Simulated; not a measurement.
# GeO8As6, a composed functional: a self-consistent calculation at fixed positions

Program: an electronic-structure code (development build), plane waves with its own PAW datasets. The cell is a crystal's, with a point defect. It was generated, and needn't be a real material.

## Input

Lengths are in Å, energies in eV and positions fractional. Keys for the starting density, mixing and convergence are left out.

```yaml
crystal:
  lattice:
    - [-0.047873, 4.767356, 4.687985]
    - [4.576871, -0.001942, 4.642053]
    - [4.571512, 4.716065, 0.003417]
  atoms:
    - { symbol: Ge, position: [0.969659, 0.012218, 0.008901] }
    - { symbol: O, position: [0.707658, 0.255119, 0.275764] }
    - { symbol: O, position: [0.261726, 0.737458, 0.265733] }
    - { symbol: O, position: [0.250541, 0.761813, 0.729336] }
    - { symbol: O, position: [0.726882, 0.251264, 0.736807] }
    - { symbol: O, position: [0.223386, 0.266339, 0.756116] }
    - { symbol: O, position: [0.767238, 0.731803, 0.265871] }
    - { symbol: O, position: [0.29208, 0.217265, 0.243489] }
    - { symbol: O, position: [0.750907, 0.740392, 0.765293] }
    - { symbol: As, position: [0.478004, 0.990119, 0.994449] }
    - { symbol: As, position: [0.503489, 0.979492, 0.517175] }
    - { symbol: As, position: [0.011599, 0.493737, 0.473851] }
    - { symbol: As, position: [0.976784, 0.498238, 0.025521] }
    - { symbol: As, position: [0.500697, 0.512879, 0.970154] }
    - { symbol: As, position: [0.973136, 0.010359, 0.522476] }
kpoints:
  mp_grid: { grid: [4, 4, 4], shift: [0.5, 0.5, 0.5] }
magnetization:
  spin_polarized: false
scf:
  occupations: { method: gaussian, width: 0.0124 }
  lower_state_search: "off"
hamiltonian:
  pseudopotentials: { kind: paw }
  xc: { exchange: r2scan, correlation: pbesol }
basis:
  ecutwfc: 500
```

## Result

- Free energy: -38066.4969 eV per cell, -2537.7665 eV per atom (its zero depends on the PAW datasets)
- Energy extrapolated to zero smearing: -38066.4968 eV per cell
- Valence electrons: 152
- k-points at the start of the run: 32
- Spin: not polarised

Electrons near each atom are the smooth valence density's integral over a sphere (radii in Å: Ge 1.40, O 0.95, As 1.40). The spheres may overlap, only waves up to 11 Å⁻¹ are summed, and the values aren't ionic charges.

| Atom | Electrons |
|---|---|
| Ge 1 | 12.55 |
| O 2 | 5.51 |
| O 3 | 5.51 |
| O 4 | 5.52 |
| O 5 | 5.55 |
| O 6 | 5.51 |
| O 7 | 5.59 |
| O 8 | 5.55 |
| O 9 | 5.59 |
| As 10 | 13.66 |
| As 11 | 13.64 |
| As 12 | 13.61 |
| As 13 | 13.59 |
| As 14 | 13.58 |
| As 15 | 13.64 |

Long-wave Fourier components of the smooth valence density, as its integral over the cell times exp(-iG·r), in electrons:

| h k l | d, Å | Re | Im |
|---|---|---|---|
| 1 0 0 | 5.445 | 8.98 | 3.84 |
| 0 1 0 | 5.374 | 11.1 | 1.08 |
| 1 1 1 | 5.370 | 11.0 | 1.04 |
| 0 0 1 | 5.366 | 9.69 | 1.20 |
| 1 0 1 | 4.742 | -12.3 | -3.75 |
| 1 1 0 | 4.663 | -12.5 | -2.46 |
| 0 1 1 | 4.598 | -12.4 | 4.11 |
| 2 1 1 | 3.342 | -11.6 | 2.73 |
| 1 -1 0 | 3.320 | -11.7 | 2.55 |
| 0 1 -1 | 3.308 | -9.99 | -3.43 |
| 1 0 -1 | 3.289 | -10.3 | 3.88 |
| 1 1 2 | 3.283 | -10.0 | -4.16 |
| 1 2 1 | 3.259 | -10.3 | -0.70 |
| 2 0 1 | 2.867 | 14.1 | 7.58 |

This state isn't known to be the ground state.
